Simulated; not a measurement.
# Eu3Pt6B2, a composed functional: a self-consistent calculation at fixed positions

Program: an electronic-structure code (development build), plane waves with its own PAW datasets. The cell is a crystal's, with a point defect. It was generated, and needn't be a real material.

## Input

Lengths are in Å, energies in eV and positions fractional. Keys for the starting density, mixing and convergence are left out.

```yaml
crystal:
  lattice:
    - [5.486654, -0.09101, 0.02851]
    - [-2.822144, 4.881756, 0.001128]
    - [-2.730377, 1.682021, 7.646478]
  atoms:
    - { symbol: Eu, position: [0.160499, 0.86784, 0.448343] }
    - { symbol: Eu, position: [0.860423, 0.140432, 0.554757] }
    - { symbol: Eu, position: [0.001898, 0.992535, 0.015843] }
    - { symbol: Pt, position: [0.557974, 0.436577, 0.196546] }
    - { symbol: Pt, position: [0.527718, 0.913581, 0.199263] }
    - { symbol: Pt, position: [0.066492, 0.448611, 0.183971] }
    - { symbol: Pt, position: [0.431898, 0.562864, 0.796653] }
    - { symbol: Pt, position: [0.92238, 0.570175, 0.80027] }
    - { symbol: Pt, position: [0.52209, 0.534388, 0.509617] }
    - { symbol: B, position: [0.335065, 0.643472, 0.002657] }
    - { symbol: B, position: [0.703785, 0.299032, 0.031326] }
kpoints:
  mp_grid: { grid: [4, 4, 3], shift: [0.5, 0.5, 0.5] }
magnetization:
  spin_polarized: false
scf:
  occupations: { method: fermi_dirac }
  lower_state_search: standard
hamiltonian:
  pseudopotentials: { kind: paw }
  xc: { exchange: r2scan, correlation: pbe }
basis:
  ecutwfc: 500
```

## Result

- Free energy: -101845.0912 eV per cell, -9258.6447 eV per atom (its zero depends on the PAW datasets)
- Energy extrapolated to zero smearing: -101844.8838 eV per cell
- Valence electrons: 165
- k-points at the start of the run: 24
- Spin: not polarised

Electrons near each atom are the smooth valence density's integral over a sphere (radii in Å: Eu 1.40, Pt 1.40, B 1.15). The spheres may overlap, only waves up to 11 Å⁻¹ are summed, and the values aren't ionic charges.

| Atom | Electrons |
|---|---|
| Eu 1 | 14.74 |
| Eu 2 | 14.73 |
| Eu 3 | 14.73 |
| Pt 4 | 17.24 |
| Pt 5 | 17.33 |
| Pt 6 | 17.52 |
| Pt 7 | 17.10 |
| Pt 8 | 17.12 |
| Pt 9 | 17.05 |
| B 10 | 3.13 |
| B 11 | 3.25 |

Long-wave Fourier components of the smooth valence density, as its integral over the cell times exp(-iG·r), in electrons:

| h k l | d, Å | Re | Im |
|---|---|---|---|
| 0 0 1 | 7.655 | 2.34 | -15.7 |
| 1 -1 -1 | 4.729 | -3.55 | -9.80 |
| 0 1 0 | 4.724 | -27.7 | 12.0 |
| 1 0 0 | 4.620 | -3.08 | 3.58 |
| 1 -1 0 | 4.469 | 8.77 | 9.41 |
| 0 1 1 | 4.466 | -12.4 | -14.0 |
| 1 0 -1 | 4.335 | 12.7 | -12.3 |
| 0 0 2 | 3.828 | -5.13 | -15.5 |
| 1 -1 -2 | 3.689 | 3.63 | -7.65 |
| 0 1 -1 | 3.686 | 2.86 | 12.0 |
| 1 0 1 | 3.661 | 2.34 | 10.2 |
| 1 -1 1 | 3.341 | -1.52 | 10.9 |
| 0 1 2 | 3.341 | 16.4 | -7.61 |
| 1 0 -2 | 3.267 | 7.24 | -5.89 |

This state isn't known to be the ground state.
